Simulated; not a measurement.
# Au2Rb2Se2, r2SCAN: a self-consistent calculation at fixed positions

Program: an electronic-structure code (development build), plane waves with its own PAW datasets. The cell is strained, with displaced atoms. It was generated, and needn't be a real material.

## Input

Lengths are in Å, energies in eV and positions fractional. Keys for the starting density, mixing and convergence are left out.

```yaml
crystal:
  lattice:
    - [3.389022, 4.157944, 0.002241]
    - [3.391702, -4.160124, -0.002989]
    - [0.000744, -0.004233, -6.74701]
  atoms:
    - { symbol: Au, position: [0.971445, 0.974687, 0.992034] }
    - { symbol: Au, position: [0.023175, 0.997653, 0.488323] }
    - { symbol: Rb, position: [0.326372, 0.666287, 0.752935] }
    - { symbol: Rb, position: [0.667342, 0.318054, 0.267987] }
    - { symbol: Se, position: [0.783007, 0.155028, 0.755871] }
    - { symbol: Se, position: [0.215798, 0.791455, 0.268539] }
kpoints:
  mp_grid: { grid: [4, 4, 3], shift: [0.5, 0.0, 0.5] }
magnetization:
  spin_polarized: false
scf:
  occupations: { method: cold, width: 0.0377 }
  lower_state_search: "off"
hamiltonian:
  pseudopotentials: { kind: paw }
  xc: r2scan
basis:
  ecutwfc: 500
```

## Result

- Free energy: -43843.4343 eV per cell, -7307.2391 eV per atom (its zero depends on the PAW datasets)
- Energy extrapolated to zero smearing: -43843.4343 eV per cell
- Valence electrons: 88
- k-points at the start of the run: 24
- Spin: not polarised

Electrons near each atom are the smooth valence density's integral over a sphere (radii in Å: Au 1.40, Rb 1.40, Se 1.40). The spheres may overlap, only waves up to 11 Å⁻¹ are summed, and the values aren't ionic charges.

| Atom | Electrons |
|---|---|
| Au 1 | 18.05 |
| Au 2 | 18.08 |
| Rb 3 | 7.49 |
| Rb 4 | 7.48 |
| Se 5 | 15.41 |
| Se 6 | 15.34 |

Long-wave Fourier components of the smooth valence density, as the integral over the cell of the density times exp(-iG·r), in electrons:

| h k l | d, Å | Re | Im |
|---|---|---|---|
| 0 0 1 | 6.747 | -1.85 | -0.27 |
| 0 1 0 | 5.257 | 37.4 | 4.45 |
| 1 0 0 | 5.254 | 31.3 | 0.42 |
| 1 -1 0 | 4.159 | 1.96 | 1.57 |
| 0 1 1 | 4.149 | 12.8 | 4.02 |
| 1 0 -1 | 4.147 | 15.4 | 6.25 |
| 0 1 -1 | 4.145 | -12.9 | -2.15 |
| 1 0 1 | 4.144 | -15.5 | 5.79 |
| 1 -1 -1 | 3.542 | 23.9 | 1.67 |
| 1 -1 1 | 3.538 | -21.1 | 6.10 |
| 1 1 0 | 3.390 | 56.8 | 7.14 |
| 0 0 2 | 3.373 | -7.08 | 8.04 |
| 1 1 1 | 3.030 | -6.59 | 4.60 |
| 1 1 -1 | 3.029 | 2.92 | 6.58 |

This state isn't known to be the ground state.
